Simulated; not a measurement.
# YbO2Er2, r2SCAN: a self-consistent calculation at fixed positions

Program: an electronic-structure code (development build), plane waves with its own PAW datasets. The cell is a known structure type with other elements put in, at an estimated volume. It was generated, and needn't be a real material.

## Input

Lengths are in Å, energies in eV and positions fractional. Keys for the starting density, mixing and convergence are left out.

```yaml
crystal:
  lattice:
    - [3.787585, 0.0, 0.0]
    - [-1.893792, 3.280148, 0.0]
    - [0.0, 0.0, 6.702842]
  atoms:
    - { symbol: Yb, position: [0.0, 0.0, 0.0] }
    - { symbol: O, position: [0.3333, 0.6667, 0.62] }
    - { symbol: O, position: [0.6667, 0.3333, 0.38] }
    - { symbol: Er, position: [0.3333, 0.6667, 0.29] }
    - { symbol: Er, position: [0.6667, 0.3333, 0.71] }
kpoints:
  mp_grid: { grid: [6, 6, 3], shift: [0.0, 0.0, 0.0] }
magnetization:
  spin_polarized: false
scf:
  occupations: { method: fermi_dirac }
  lower_state_search: standard
hamiltonian:
  pseudopotentials: { kind: paw }
  xc: r2scan
basis:
  ecutwfc: 500
```

## Result

- Free energy: -39140.1848 eV per cell, -7828.0370 eV per atom (its zero depends on the PAW datasets)
- Energy extrapolated to zero smearing: -39139.8844 eV per cell
- Valence electrons: 80
- k-points at the start of the run: 34
- Spin: not polarised

Electrons near each atom are the smooth valence density's integral over a sphere (radii in Å: Yb 1.40, O 0.95, Er 1.40). The spheres may overlap, only waves up to 11 Å⁻¹ are summed, and the values aren't ionic charges.

| Atom | Electrons |
|---|---|
| Yb 1 | 22.36 |
| O 2 | 5.73 |
| O 3 | 5.73 |
| Er 4 | 20.32 |
| Er 5 | 20.32 |

Long-wave Fourier components of the smooth valence density, as its integral over the cell times exp(-iG·r), in electrons:

| h k l | d, Å | Re | Im |
|---|---|---|---|
| 0 0 1 | 6.703 | 3.69 | 0.00 |
| 0 0 2 | 3.351 | -9.10 | 0.00 |
| 0 1 0 | 3.280 | -2.95 | 0.00 |
| 1 0 0 | 3.280 | -2.95 | 0.00 |
| 1 -1 0 | 3.280 | -2.97 | 0.00 |
| 0 1 1 | 2.946 | 41.9 | 0.00 |
| 0 1 -1 | 2.946 | 4.26 | 0.00 |
| 1 0 1 | 2.946 | 4.26 | 0.00 |
| 1 0 -1 | 2.946 | 41.9 | 0.00 |
| 1 -1 1 | 2.946 | 41.9 | 0.00 |
| 1 -1 -1 | 2.946 | 4.28 | 0.00 |
| 0 1 2 | 2.344 | 20.6 | 0.00 |
| 0 1 -2 | 2.344 | 27.8 | 0.00 |
| 1 0 2 | 2.344 | 27.8 | 0.00 |

This state isn't known to be the ground state.
